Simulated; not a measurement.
# Ba2Zn2S2O2, r2SCAN: a self-consistent calculation at fixed positions

Program: an electronic-structure code (development build), plane waves with its own PAW datasets. The cell is a crystal's, with a point defect. It was generated, and needn't be a real material.

## Input

Lengths are in Å, energies in eV and positions fractional. Keys for the starting density, mixing and convergence are left out.

```yaml
crystal:
  lattice:
    - [3.919629, -5.0e-05, -5.7e-05]
    - [1.959896, -6.358064, -0.000262]
    - [8.8e-05, -0.000222, -6.052092]
  atoms:
    - { symbol: Ba, position: [0.365177, 0.2285, 0.72789] }
    - { symbol: Ba, position: [0.627752, 0.772892, 0.253279] }
    - { symbol: Zn, position: [0.106702, 0.787257, 0.731137] }
    - { symbol: S, position: [0.856941, 0.204333, 0.246543] }
    - { symbol: Zn, position: [0.729582, 0.610577, 0.757935] }
    - { symbol: S, position: [0.306474, 0.388939, 0.2299] }
    - { symbol: O, position: [0.013658, 0.985125, 0.982821] }
    - { symbol: O, position: [0.991823, 0.011301, 0.483855] }
kpoints:
  mp_grid: { grid: [5, 3, 3], shift: [0.0, 0.0, 0.0] }
magnetization:
  spin_polarized: false
scf:
  occupations: { method: fermi_dirac, width: 0.0851 }
  lower_state_search: "off"
hamiltonian:
  pseudopotentials: { kind: paw }
  xc: r2scan
basis:
  ecutwfc: 500
```

## Result

- Free energy: -21530.2731 eV per cell, -2691.2841 eV per atom (its zero depends on the PAW datasets)
- Energy extrapolated to zero smearing: -21530.2398 eV per cell
- Valence electrons: 68
- k-points at the start of the run: 23
- Spin: not polarised

Electrons near each atom are the smooth valence density's integral over a sphere (radii in Å: Ba 1.40, Zn 1.40, S 1.32, O 0.95). The spheres may overlap, only waves up to 11 Å⁻¹ are summed, and the values aren't ionic charges.

| Atom | Electrons |
|---|---|
| Ba 1 | 7.39 |
| Ba 2 | 7.41 |
| Zn 3 | 11.81 |
| S 4 | 5.48 |
| Zn 5 | 11.50 |
| S 6 | 5.45 |
| O 7 | 5.60 |
| O 8 | 5.66 |

Long-wave Fourier components of the smooth valence density, as the integral over the cell of the density times exp(-iG·r), in electrons:

| h k l | d, Å | Re | Im |
|---|---|---|---|
| 0 1 0 | 6.358 | 5.04 | 9.79 |
| 0 0 1 | 6.052 | -1.13 | 11.9 |
| 0 1 1 | 4.384 | -12.3 | -3.14 |
| 0 1 -1 | 4.383 | 10.2 | 3.66 |
| 1 1 0 | 3.746 | 6.54 | -0.17 |
| 1 0 0 | 3.746 | 10.6 | 2.44 |
| 1 1 1 | 3.185 | -1.27 | -0.33 |
| 1 0 1 | 3.185 | 1.40 | 5.64 |
| 1 0 -1 | 3.185 | -2.44 | -4.64 |
| 1 1 -1 | 3.185 | 0.15 | -1.33 |
| 0 2 0 | 3.179 | -6.07 | -3.05 |
| 0 0 2 | 3.026 | -19.6 | -0.87 |
| 1 2 0 | 2.878 | 17.7 | 6.49 |
| 1 -1 0 | 2.878 | 15.8 | -10.1 |

This state isn't known to be the ground state.
